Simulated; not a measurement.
# Cl8Sm4, PBE: a self-consistent calculation at fixed positions

Program: an electronic-structure code (development build), plane waves with its own PAW datasets. The cell matches entry 1530414 of the Crystallography Open Database, at 0.982 times its volume per atom.

## Input

Lengths are in Å, energies in eV and positions fractional. Keys for the starting density, mixing and convergence are left out.

```yaml
crystal:
  lattice:
    - [8.953494, 0.0, 0.0]
    - [0.0, 7.515409, 0.0]
    - [0.0, 0.0, 4.479232]
  atoms:
    - { symbol: Cl, position: [0.832, 0.0245, 0.25] }
    - { symbol: Cl, position: [0.168, 0.9755, 0.75] }
    - { symbol: Cl, position: [0.332, 0.4755, 0.75] }
    - { symbol: Cl, position: [0.668, 0.5245, 0.25] }
    - { symbol: Cl, position: [0.4288, 0.1439, 0.25] }
    - { symbol: Cl, position: [0.5712, 0.8561, 0.75] }
    - { symbol: Cl, position: [0.9288, 0.3561, 0.75] }
    - { symbol: Cl, position: [0.0712, 0.6439, 0.25] }
    - { symbol: Sm, position: [0.11607, 0.24978, 0.25] }
    - { symbol: Sm, position: [0.88393, 0.75022, 0.75] }
    - { symbol: Sm, position: [0.61607, 0.25022, 0.75] }
    - { symbol: Sm, position: [0.38393, 0.74978, 0.25] }
kpoints:
  mp_grid: { grid: [2, 3, 4], shift: [0.5, 0.0, 0.0] }
magnetization:
  spin_polarized: false
scf:
  occupations: { method: fermi_dirac }
  lower_state_search: "off"
hamiltonian:
  pseudopotentials: { kind: paw }
  xc: pbe
basis:
  ecutwfc: 420
```

## Result

- Free energy: -41621.9361 eV per cell, -3468.4947 eV per atom (its zero depends on the PAW datasets)
- Energy extrapolated to zero smearing: -41620.1957 eV per cell
- Valence electrons: 120
- k-points at the start of the run: 6
- Spin: not polarised

Electrons near each atom are the smooth valence density's integral over a sphere (radii in Å: Cl 1.28, Sm 1.40). The spheres may overlap, only waves up to 11 Å⁻¹ are summed, and the values aren't ionic charges.

| Atom | Electrons |
|---|---|
| Cl 1 | 6.22 |
| Cl 2 | 6.22 |
| Cl 3 | 6.22 |
| Cl 4 | 6.22 |
| Cl 5 | 6.28 |
| Cl 6 | 6.28 |
| Cl 7 | 6.28 |
| Cl 8 | 6.28 |
| Sm 9 | 13.69 |
| Sm 10 | 13.69 |
| Sm 11 | 13.69 |
| Sm 12 | 13.69 |

Long-wave Fourier components of the smooth valence density, as its integral over the cell times exp(-iG·r), in electrons:

| h k l | d, Å | Re | Im |
|---|---|---|---|
| 1 1 0 | 5.756 | -1.59 | 0.00 |
| 1 -1 0 | 5.756 | -1.59 | 0.00 |
| 2 0 0 | 4.477 | 7.59 | 0.00 |
| 1 0 1 | 4.006 | -20.7 | 0.00 |
| 1 0 -1 | 4.006 | 20.7 | 0.00 |
| 2 1 0 | 3.846 | -28.5 | 0.00 |
| 2 -1 0 | 3.846 | 28.5 | 0.00 |
| 0 2 0 | 3.758 | -28.9 | 0.00 |
| 1 1 1 | 3.535 | -19.1 | 0.00 |
| 1 1 -1 | 3.535 | 19.1 | 0.00 |
| 1 -1 1 | 3.535 | 19.1 | 0.00 |
| 1 -1 -1 | 3.535 | -19.1 | 0.00 |
| 1 2 0 | 3.465 | -2.82 | 0.00 |
| 1 -2 0 | 3.465 | 2.82 | 0.00 |

This state isn't known to be the ground state.
